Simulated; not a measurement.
# Bi4Cd3S9, a composed functional: a self-consistent calculation at fixed positions

Program: an electronic-structure code (development build), plane waves with its own PAW datasets. The cell is a known structure type with other elements put in, at an estimated volume, with no exact symmetry. It was generated, and needn't be a real material.

## Input

Lengths are in Å, energies in eV and positions fractional. Keys for the starting density, mixing and convergence are left out.

```yaml
crystal:
  lattice:
    - [-0.06414208, 3.91881582, -0.03377977]
    - [6.49687427, -2.06459918, -0.04421923]
    - [2.69105555, 0.08417677, -14.87733085]
  atoms:
    - { symbol: Bi, position: [0.77547, 0.546836, 0.87786] }
    - { symbol: Bi, position: [0.320873, 0.505177, 0.122655] }
    - { symbol: Bi, position: [0.372343, 0.668814, 0.582768] }
    - { symbol: Bi, position: [0.693042, 0.299507, 0.434665] }
    - { symbol: Cd, position: [0.044648, 0.06176, 0.69295] }
    - { symbol: Cd, position: [0.011108, 0.897606, 0.307355] }
    - { symbol: Cd, position: [0.922325, 0.011709, 0.996421] }
    - { symbol: S, position: [0.63752, 0.299703, 0.031184] }
    - { symbol: S, position: [0.364615, 0.720987, 0.950319] }
    - { symbol: S, position: [0.0917, 0.198664, 0.836798] }
    - { symbol: S, position: [0.886269, 0.75866, 0.174971] }
    - { symbol: S, position: [0.067707, 0.012143, 0.5136] }
    - { symbol: S, position: [0.724617, 0.432827, 0.602539] }
    - { symbol: S, position: [0.246453, 0.566444, 0.386824] }
    - { symbol: S, position: [0.501364, 0.845267, 0.726512] }
    - { symbol: S, position: [0.658836, 0.198326, 0.255259] }
kpoints:
  mp_grid: { grid: [5, 3, 2], shift: [0.0, 0.5, 0.5] }
magnetization:
  spin_polarized: false
scf:
  occupations: { method: cold, width: 0.0991 }
  lower_state_search: "off"
hamiltonian:
  pseudopotentials: { kind: paw }
  xc: { exchange: r2scan, correlation: pbe }
basis:
  ecutwfc: 500
```

## Result

- Free energy: -82598.7874 eV per cell, -5162.4242 eV per atom (its zero depends on the PAW datasets)
- Energy extrapolated to zero smearing: -82598.7874 eV per cell
- Valence electrons: 174
- k-points at the start of the run: 15
- Spin: not polarised

Electrons near each atom are the smooth valence density's integral over a sphere (radii in Å: Bi 1.40, Cd 1.40, S 1.32). The spheres may overlap, only waves up to 11 Å⁻¹ are summed, and the values aren't ionic charges.

| Atom | Electrons |
|---|---|
| Bi 1 | 12.65 |
| Bi 2 | 12.60 |
| Bi 3 | 12.77 |
| Bi 4 | 12.72 |
| Cd 5 | 18.89 |
| Cd 6 | 18.59 |
| Cd 7 | 18.58 |
| S 8 | 5.42 |
| S 9 | 5.46 |
| S 10 | 5.31 |
| S 11 | 5.41 |
| S 12 | 5.34 |
| S 13 | 5.52 |
| S 14 | 5.46 |
| S 15 | 5.57 |
| S 16 | 5.23 |

Long-wave Fourier components of the smooth valence density, as its integral over the cell times exp(-iG·r), in electrons:

| h k l | d, Å | Re | Im |
|---|---|---|---|
| 0 0 1 | 14.850 | 1.74 | 2.40 |
| 0 0 2 | 7.425 | 7.68 | -1.21 |
| 0 1 0 | 6.348 | 14.2 | 4.94 |
| 0 1 1 | 6.278 | 2.37 | 5.83 |
| 0 1 -1 | 5.477 | -5.31 | -3.12 |
| 0 1 2 | 5.346 | -11.4 | -5.61 |
| 0 0 3 | 4.950 | 26.7 | 5.89 |
| 0 1 -2 | 4.431 | -17.5 | -8.26 |
| 0 1 3 | 4.316 | 22.5 | 2.06 |
| 1 -1 0 | 3.780 | 30.9 | 2.40 |
| 0 0 4 | 3.712 | -0.98 | 3.33 |
| 1 0 0 | 3.706 | 28.7 | 6.64 |
| 1 -1 -1 | 3.698 | 24.3 | 3.15 |
| 1 0 1 | 3.658 | 6.78 | 8.50 |

This state isn't known to be the ground state.
